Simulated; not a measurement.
# AlRb2KF6, HSE06: a self-consistent calculation at fixed positions

Program: an electronic-structure code (development build), plane waves with its own PAW datasets. The cell is a known structure type with other elements put in, at an estimated volume. It was generated, and needn't be a real material.

## Input

Lengths are in Å, energies in eV and positions fractional. Keys for the starting density, mixing and convergence are left out.

```yaml
crystal:
  lattice:
    - [0.0, 4.51237, 4.51237]
    - [4.51237, 0.0, 4.51237]
    - [4.51237, 4.51237, 0.0]
  atoms:
    - { symbol: Al, position: [0.0, 0.0, 0.0] }
    - { symbol: Rb, position: [0.25, 0.25, 0.25] }
    - { symbol: Rb, position: [0.75, 0.75, 0.75] }
    - { symbol: K, position: [0.5, 0.5, 0.5] }
    - { symbol: F, position: [0.76, 0.24, 0.24] }
    - { symbol: F, position: [0.24, 0.76, 0.24] }
    - { symbol: F, position: [0.24, 0.76, 0.76] }
    - { symbol: F, position: [0.76, 0.24, 0.76] }
    - { symbol: F, position: [0.24, 0.24, 0.76] }
    - { symbol: F, position: [0.76, 0.76, 0.24] }
kpoints:
  mp_grid: { grid: [2, 2, 2], shift: [0, 0, 0] }
magnetization:
  spin_polarized: false
scf:
  occupations: { method: fermi_dirac }
hamiltonian:
  pseudopotentials: { kind: paw }
  xc: hse06
basis:
  ecutwfc: 420
```

## Result

The hybrid ran on the mesh above. Its free energy and density were then corrected to a 4×4×4 mesh, by adding the change that a PBE run showed between the two meshes.

- Free energy: -13476.2665 eV per cell, -1347.6267 eV per atom (its zero depends on the PAW datasets)
- Valence electrons: 72
- k-points at the start of the run: 3
- Spin: not polarised

Electrons near each atom are the smooth valence density's integral over a sphere (radii in Å: Al 1.40, Rb 1.40, K 1.40, F 0.96). The spheres may overlap, only waves up to 11 Å⁻¹ are summed, and the values aren't ionic charges.

| Atom | Electrons |
|---|---|
| Al 1 | 1.63 |
| Rb 2 | 7.44 |
| Rb 3 | 7.44 |
| K 4 | 8.06 |
| F 5 | 6.70 |
| F 6 | 6.70 |
| F 7 | 6.70 |
| F 8 | 6.70 |
| F 9 | 6.70 |
| F 10 | 6.70 |

Long-wave Fourier components of the smooth valence density, as its integral over the cell times exp(-iG·r), in electrons:

| h k l | d, Å | Re | Im |
|---|---|---|---|
| 0 0 1 | 5.210 | -3.33 | 0.00 |
| 0 1 0 | 5.210 | -3.33 | 0.00 |
| 1 0 0 | 5.210 | -3.33 | 0.00 |
| 1 1 1 | 5.210 | -3.33 | 0.00 |
| 0 1 1 | 4.512 | 8.56 | 0.00 |
| 1 0 1 | 4.512 | 8.56 | 0.00 |
| 1 1 0 | 4.512 | 8.56 | 0.00 |
| 0 1 -1 | 3.191 | 3.45 | 0.00 |
| 1 0 -1 | 3.191 | 3.45 | 0.00 |
| 1 1 2 | 3.191 | 3.45 | 0.00 |
| 1 2 1 | 3.191 | 3.45 | 0.00 |
| 1 -1 0 | 3.191 | 3.45 | 0.00 |
| 2 1 1 | 3.191 | 3.45 | 0.00 |
| 0 1 2 | 2.721 | -5.17 | 0.00 |

This state isn't known to be the ground state.
